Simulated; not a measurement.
# Ca2H2Br2Ba2Sb2Li2, a composed functional: a self-consistent calculation at fixed positions

Program: an electronic-structure code (development build), plane waves with its own PAW datasets. The cell is a stack of two films. It was generated, and needn't be a real material.

## Input

Lengths are in Å, energies in eV and positions fractional. Keys for the starting density, mixing and convergence are left out.

```yaml
crystal:
  lattice:
    - [8.404574, 0.006604, -0.02837]
    - [-0.003417, -4.332036, 0.067695]
    - [-0.029917, -0.137985, 9.081682]
  atoms:
    - { symbol: Ca, position: [0.953477, 0.18472, 0.239697] }
    - { symbol: Ca, position: [0.672129, 0.647596, 0.096063] }
    - { symbol: H, position: [0.805508, 0.716716, 0.267536] }
    - { symbol: H, position: [0.810091, 0.171392, 0.081651] }
    - { symbol: Br, position: [0.508775, 0.161831, 0.250721] }
    - { symbol: Br, position: [0.107587, 0.659983, 0.069749] }
    - { symbol: Ba, position: [0.671121, 0.382873, 0.704431] }
    - { symbol: Ba, position: [0.150219, 0.373222, 0.671785] }
    - { symbol: Sb, position: [0.893188, 0.888708, 0.490151] }
    - { symbol: Sb, position: [0.39695, 0.811886, 0.904987] }
    - { symbol: Li, position: [0.89832, 0.849654, 0.925277] }
    - { symbol: Li, position: [0.413586, 0.856787, 0.493277] }
kpoints:
  mp_grid: { grid: [2, 4, 2], shift: [0.5, 0.0, 0.0] }
magnetization:
  spin_polarized: false
scf:
  occupations: { method: fermi_dirac, width: 0.0474 }
  lower_state_search: "off"
hamiltonian:
  pseudopotentials: { kind: paw }
  xc: { exchange: r2scan, correlation: pbe }
basis:
  ecutwfc: 500
```

## Result

- Free energy: -34602.7934 eV per cell, -2883.5661 eV per atom (its zero depends on the PAW datasets)
- Energy extrapolated to zero smearing: -34602.7774 eV per cell
- Valence electrons: 92
- k-points at the start of the run: 8
- Spin: not polarised

Electrons near each atom are the smooth valence density's integral over a sphere (radii in Å: Ca 1.40, H 0.66, Br 1.40, Ba 1.40, Sb 1.40, Li 1.40). The spheres may overlap, only waves up to 11 Å⁻¹ are summed, and the values aren't ionic charges.

| Atom | Electrons |
|---|---|
| Ca 1 | 8.62 |
| Ca 2 | 8.54 |
| H 3 | 0.68 |
| H 4 | 0.70 |
| Br 5 | 6.14 |
| Br 6 | 6.20 |
| Ba 7 | 7.38 |
| Ba 8 | 7.37 |
| Sb 9 | 13.22 |
| Sb 10 | 13.09 |
| Li 11 | 2.73 |
| Li 12 | 2.36 |

Long-wave Fourier components of the smooth valence density, as its integral over the cell times exp(-iG·r), in electrons:

| h k l | d, Å | Re | Im |
|---|---|---|---|
| 0 0 1 | 9.078 | 5.44 | -0.75 |
| 1 0 0 | 8.404 | 4.29 | 10.0 |
| 1 0 -1 | 6.188 | -24.7 | -0.05 |
| 1 0 1 | 6.147 | -4.57 | -15.1 |
| 0 0 2 | 4.539 | 4.20 | -5.93 |
| 0 1 0 | 4.330 | 6.62 | 12.9 |
| 2 0 0 | 4.202 | 8.80 | 10.6 |
| 1 0 -2 | 4.005 | -3.93 | 8.41 |
| 1 0 2 | 3.983 | 11.6 | -7.41 |
| 0 1 1 | 3.956 | -11.6 | 4.33 |
| 0 1 -1 | 3.863 | -2.77 | 16.1 |
| 1 -1 0 | 3.852 | 2.53 | 6.36 |
| 1 1 0 | 3.847 | 4.24 | -3.71 |
| 2 0 -1 | 3.823 | -2.62 | 3.13 |

This state isn't known to be the ground state.
